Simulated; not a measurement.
# Cs2PdCl4, PBEsol with spin-orbit coupling: a self-consistent calculation at fixed positions

Program: an electronic-structure code (development build), plane waves with its own PAW datasets. The cell is strained, with displaced atoms. It was generated, and needn't be a real material.

## Input

Lengths are in Å, energies in eV and positions fractional. Keys for the starting density, mixing and convergence are left out.

```yaml
crystal:
  lattice:
    - [7.256603, -0.203513, -0.05182]
    - [-0.203513, 7.088855, 0.005324]
    - [-0.032697, 0.003359, 4.647294]
  atoms:
    - { symbol: Cs, position: [0.002379, 0.49189, 0.505912] }
    - { symbol: Cs, position: [0.493328, 0.001315, 0.504052] }
    - { symbol: Pd, position: [0.998, 0.99766, 0.990467], spin: 1, spin_axis: [-0.00704, 0.00072, 0.99997] }
    - { symbol: Cl, position: [0.224118, 0.224925, 0.99701] }
    - { symbol: Cl, position: [0.782341, 0.227193, 0.009354] }
    - { symbol: Cl, position: [0.784183, 0.772169, 0.003643] }
    - { symbol: Cl, position: [0.221119, 0.779339, 0.995889] }
kpoints:
  mp_grid: { grid: [3, 3, 4], shift: [0.0, 0.5, 0.5] }
magnetization:
  noncollinear: true
  spin_orbit: true
scf:
  occupations: { method: gaussian, width: 0.0126 }
hamiltonian:
  pseudopotentials: { kind: paw_fr }
  xc: pbesol
basis:
  ecutwfc: 420
```

## Result

- Free energy: -22341.5840 eV per cell, -3191.6549 eV per atom (its zero depends on the PAW datasets)
- Energy extrapolated to zero smearing: -22341.5840 eV per cell
- Valence electrons: 64
- k-points at the start of the run: 36
- Spin: spinor wavefunctions, with every site's spin moment under 0.01 μB

Electrons near each atom are the smooth valence density's integral over a sphere (radii in Å: Cs 1.40, Pd 1.40, Cl 1.28). The spheres may overlap, only waves up to 11 Å⁻¹ are summed, and the values aren't ionic charges.

| Atom | Electrons |
|---|---|
| Cs 1 | 6.70 |
| Cs 2 | 6.69 |
| Pd 3 | 17.61 |
| Cl 4 | 6.28 |
| Cl 5 | 6.23 |
| Cl 6 | 6.33 |
| Cl 7 | 6.24 |

Long-wave Fourier components of the smooth valence density, as its integral over the cell times exp(-iG·r), in electrons:

| h k l | d, Å | Re | Im |
|---|---|---|---|
| 1 0 0 | 7.247 | 21.3 | -0.29 |
| 0 1 0 | 7.080 | 20.4 | -0.21 |
| 1 -1 0 | 5.215 | 3.95 | -0.43 |
| 1 1 0 | 4.927 | 4.03 | -0.15 |
| 0 0 1 | 4.647 | 25.1 | 1.03 |
| 1 0 -1 | 3.937 | 16.6 | -0.47 |
| 1 0 1 | 3.887 | 17.6 | 1.17 |
| 0 1 1 | 3.886 | 16.2 | 1.18 |
| 0 1 -1 | 3.883 | 16.6 | -0.29 |
| 2 0 0 | 3.624 | 5.06 | 1.16 |
| 0 2 0 | 3.540 | 4.59 | 0.91 |
| 1 -1 -1 | 3.488 | 20.9 | -1.10 |
| 1 -1 1 | 3.451 | 20.9 | 0.18 |
| 1 1 -1 | 3.396 | 20.4 | 0.08 |

This state isn't known to be the ground state.
